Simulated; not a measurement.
# O6NiMoSr2, PBE +U: a self-consistent calculation at fixed positions

Program: an electronic-structure code (development build), plane waves with its own PAW datasets. The cell is strained, with displaced atoms. It was generated, and needn't be a real material.

## Input

Lengths are in Å, energies in eV and positions fractional. Keys for the starting density, mixing and convergence are left out.

```yaml
crystal:
  lattice:
    - [-0.000725, 5.576645, -0.001601]
    - [5.579391, -0.000725, -0.001106]
    - [2.79012, 2.789099, -3.97095]
  atoms:
    - { symbol: O, position: [0.258608, 0.211927, 0.516123] }
    - { symbol: O, position: [0.741038, 0.807999, 0.501313] }
    - { symbol: Ni, position: [0.490947, 0.499628, 0.994454] }
    - { symbol: Mo, position: [0.988304, 0.975716, 0.026503] }
    - { symbol: Sr, position: [0.741915, 0.255024, 0.498487] }
    - { symbol: Sr, position: [0.235491, 0.760306, 0.518379] }
    - { symbol: O, position: [0.233515, 0.298257, 0.936418] }
    - { symbol: O, position: [0.28713, 0.785115, 0.012936] }
    - { symbol: O, position: [0.795152, 0.742826, 0.012961] }
    - { symbol: O, position: [0.70652, 0.20976, 0.012957] }
kpoints:
  mp_grid: { grid: [4, 4, 5], shift: [0.5, 0.5, 0.0] }
magnetization:
  spin_polarized: true
scf:
  occupations: { method: fermi_dirac }
hamiltonian:
  pseudopotentials: { kind: paw }
  xc: pbe
  hubbard:
    projectors: all-electron-ortho-atomic
    sites:
      - { species: Mo, l: d, u_eff: 1.32 }
      - { species: Ni, l: d, u_eff: 2.24 }
      - { species: O, l: p, u_eff: 6.6 }
    double_counting: amf
basis:
  ecutwfc: 420
```

## Result

- Free energy: -21296.0636 eV per cell, -2129.6064 eV per atom (its zero depends on the PAW datasets)
- Energy extrapolated to zero smearing: -21296.0620 eV per cell
- Valence electrons: 88
- k-points at the start of the run: 40
- Spin: collinear
- Total spin moment of the cell: about 2.0 μB

Electrons near each atom are the smooth valence density's integral over a sphere (radii in Å: O 0.95, Ni 1.38, Mo 1.40, Sr 1.40). The spheres may overlap, only waves up to 11 Å⁻¹ are summed, and the values aren't ionic charges. The spin moments are the program's own, from other spheres that don't overlap.

| Atom | Electrons | Spin moment, μB |
|---|---|---|
| O 1 | 5.68 | 0.05 |
| O 2 | 5.73 | 0.04 |
| Ni 3 | 17.73 | 1.54 |
| Mo 4 | 13.81 | 0.06 |
| Sr 5 | 8.06 | 0.00 |
| Sr 6 | 8.09 | 0.00 |
| O 7 | 5.72 | 0.05 |
| O 8 | 5.71 | 0.04 |
| O 9 | 5.82 | 0.03 |
| O 10 | 5.68 | 0.05 |

Long-wave Fourier components of the smooth valence density, as its integral over the cell times exp(-iG·r), in electrons:

| h k l | d, Å | Re | Im |
|---|---|---|---|
| 0 1 1 | 4.566 | -5.82 | -0.52 |
| 1 0 1 | 4.565 | -1.80 | -1.91 |
| 0 1 0 | 4.564 | -1.29 | 1.43 |
| 1 0 0 | 4.562 | -6.29 | -0.47 |
| 0 0 1 | 3.970 | 21.9 | 0.94 |
| 1 -1 0 | 3.945 | 21.0 | -0.43 |
| 1 1 1 | 3.944 | 21.3 | 1.36 |
| 1 1 2 | 2.799 | 19.9 | -0.02 |
| 1 -1 1 | 2.798 | 18.5 | 2.03 |
| 1 -1 -1 | 2.798 | 19.9 | -0.40 |
| 1 1 0 | 2.797 | 19.1 | 5.23 |
| 0 2 1 | 2.790 | 19.2 | 0.16 |
| 2 0 1 | 2.788 | 22.3 | 2.55 |
| 0 1 2 | 2.391 | 0.27 | -2.14 |

This state isn't known to be the ground state.
